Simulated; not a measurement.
# O4Al2K2, PBE: a self-consistent calculation at fixed positions

Program: an electronic-structure code (development build), plane waves with its own PAW datasets. The cell is a known structure type with other elements put in, then strained and with its atoms displaced. It was generated, and needn't be a real material.

## Input

Lengths are in Å, energies in eV and positions fractional. Keys for the starting density, mixing and convergence are left out.

```yaml
crystal:
  lattice:
    - [-0.129135, 3.776929, 3.725059]
    - [3.723851, 0.016186, 3.579738]
    - [3.754253, 3.66201, -0.014216]
  atoms:
    - { symbol: O, position: [0.097923, 0.133244, 0.131458] }
    - { symbol: O, position: [0.627265, 0.126908, 0.13136] }
    - { symbol: O, position: [0.111098, 0.14996, 0.627666] }
    - { symbol: O, position: [0.114079, 0.649929, 0.119066] }
    - { symbol: Al, position: [0.98909, 0.017214, 0.981797] }
    - { symbol: Al, position: [0.295539, 0.246169, 0.231461] }
    - { symbol: K, position: [0.51486, 0.519379, 0.452236] }
    - { symbol: K, position: [0.742286, 0.76213, 0.732179] }
kpoints:
  mp_grid: { grid: [4, 4, 4], shift: [0.0, 0.5, 0.0] }
magnetization:
  spin_polarized: false
scf:
  occupations: { method: fermi_dirac }
  lower_state_search: "off"
hamiltonian:
  pseudopotentials: { kind: paw }
  xc: pbe
basis:
  ecutwfc: 420
```

## Result

- Free energy: -6425.9851 eV per cell, -803.2481 eV per atom (its zero depends on the PAW datasets)
- Energy extrapolated to zero smearing: -6425.9851 eV per cell
- Valence electrons: 48
- k-points at the start of the run: 32
- Spin: not polarised

Electrons near each atom are the smooth valence density's integral over a sphere (radii in Å: O 0.95, Al 1.40, K 1.40). The spheres may overlap, only waves up to 11 Å⁻¹ are summed, and the values aren't ionic charges.

| Atom | Electrons |
|---|---|
| O 1 | 5.91 |
| O 2 | 6.06 |
| O 3 | 5.98 |
| O 4 | 5.95 |
| Al 5 | 7.73 |
| Al 6 | 6.04 |
| K 7 | 7.86 |
| K 8 | 7.86 |

Long-wave Fourier components of the smooth valence density, as the integral over the cell of the density times exp(-iG·r), in electrons:

| h k l | d, Å | Re | Im |
|---|---|---|---|
| 1 0 0 | 4.449 | 3.21 | -0.43 |
| 0 0 1 | 4.270 | 2.07 | -4.37 |
| 1 1 1 | 4.252 | 4.26 | 0.88 |
| 0 1 0 | 4.222 | 2.77 | -2.05 |
| 0 1 1 | 3.800 | 0.70 | 0.69 |
| 1 0 1 | 3.709 | 1.11 | 0.57 |
| 1 1 0 | 3.655 | 0.74 | -0.93 |
| 1 0 -1 | 2.692 | 9.06 | -1.74 |
| 1 -1 0 | 2.688 | 9.34 | 1.64 |
| 2 1 1 | 2.650 | 9.44 | -0.18 |
| 1 1 2 | 2.621 | 8.89 | 2.34 |
| 1 2 1 | 2.581 | 9.07 | -0.73 |
| 0 1 -1 | 2.559 | 8.61 | -1.18 |
| 1 -1 -1 | 2.330 | -8.16 | -8.67 |

This state isn't known to be the ground state.
